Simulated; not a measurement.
# BiCl, a composed functional: a self-consistent calculation at fixed positions

Program: an electronic-structure code (development build), plane waves with its own PAW datasets. The cell is a known structure type with other elements put in, at an estimated volume. It was generated, and needn't be a real material.

## Input

Lengths are in Å, energies in eV and positions fractional. Keys for the starting density, mixing and convergence are left out.

```yaml
crystal:
  lattice:
    - [4.027656, 0.0, 0.0]
    - [0.0, 4.027656, 0.0]
    - [0.0, 0.0, 4.027656]
  atoms:
    - { symbol: Bi, position: [0.0, 0.0, 0.0] }
    - { symbol: Cl, position: [0.5, 0.5, 0.5] }
kpoints:
  mp_grid: { grid: [3, 3, 3], shift: [0, 0, 0] }
magnetization:
  spin_polarized: false
scf:
  occupations: { method: fermi_dirac }
hamiltonian:
  pseudopotentials: { kind: paw }
  xc:
    exchange: pbe
    correlation: pbe
    exx: { coeff: 0.115, omega: 0.246 }
basis:
  ecutwfc: 420
```

## Result

The hybrid ran on the mesh above. Its free energy and density were then corrected to a 5×5×5 mesh, by adding the change that a PBE run showed between the two meshes.

- Free energy: -13477.6665 eV per cell, -6738.8333 eV per atom (its zero depends on the PAW datasets)
- Valence electrons: 22
- k-points at the start of the run: 4
- Spin: not polarised

Electrons near each atom are the smooth valence density's integral over a sphere (radii in Å: Bi 1.40, Cl 1.28). The spheres may overlap, only waves up to 11 Å⁻¹ are summed, and the values aren't ionic charges.

| Atom | Electrons |
|---|---|
| Bi 1 | 12.47 |
| Cl 2 | 6.08 |

Long-wave Fourier components of the smooth valence density, as its integral over the cell times exp(-iG·r), in electrons:

| h k l | d, Å | Re | Im |
|---|---|---|---|
| 0 0 1 | 4.028 | 5.19 | 0.00 |
| 0 1 0 | 4.028 | 5.19 | 0.00 |
| 1 0 0 | 4.028 | 5.19 | 0.00 |
| 0 1 1 | 2.848 | 10.6 | 0.00 |
| 0 1 -1 | 2.848 | 10.6 | 0.00 |
| 1 0 1 | 2.848 | 10.6 | 0.00 |
| 1 0 -1 | 2.848 | 10.6 | 0.00 |
| 1 1 0 | 2.848 | 10.6 | 0.00 |
| 1 -1 0 | 2.848 | 10.6 | 0.00 |
| 1 1 1 | 2.325 | 3.58 | 0.00 |
| 1 1 -1 | 2.325 | 3.58 | 0.00 |
| 1 -1 1 | 2.325 | 3.58 | 0.00 |
| 1 -1 -1 | 2.325 | 3.58 | 0.00 |
| 0 0 2 | 2.014 | 5.92 | 0.00 |

This state isn't known to be the ground state.
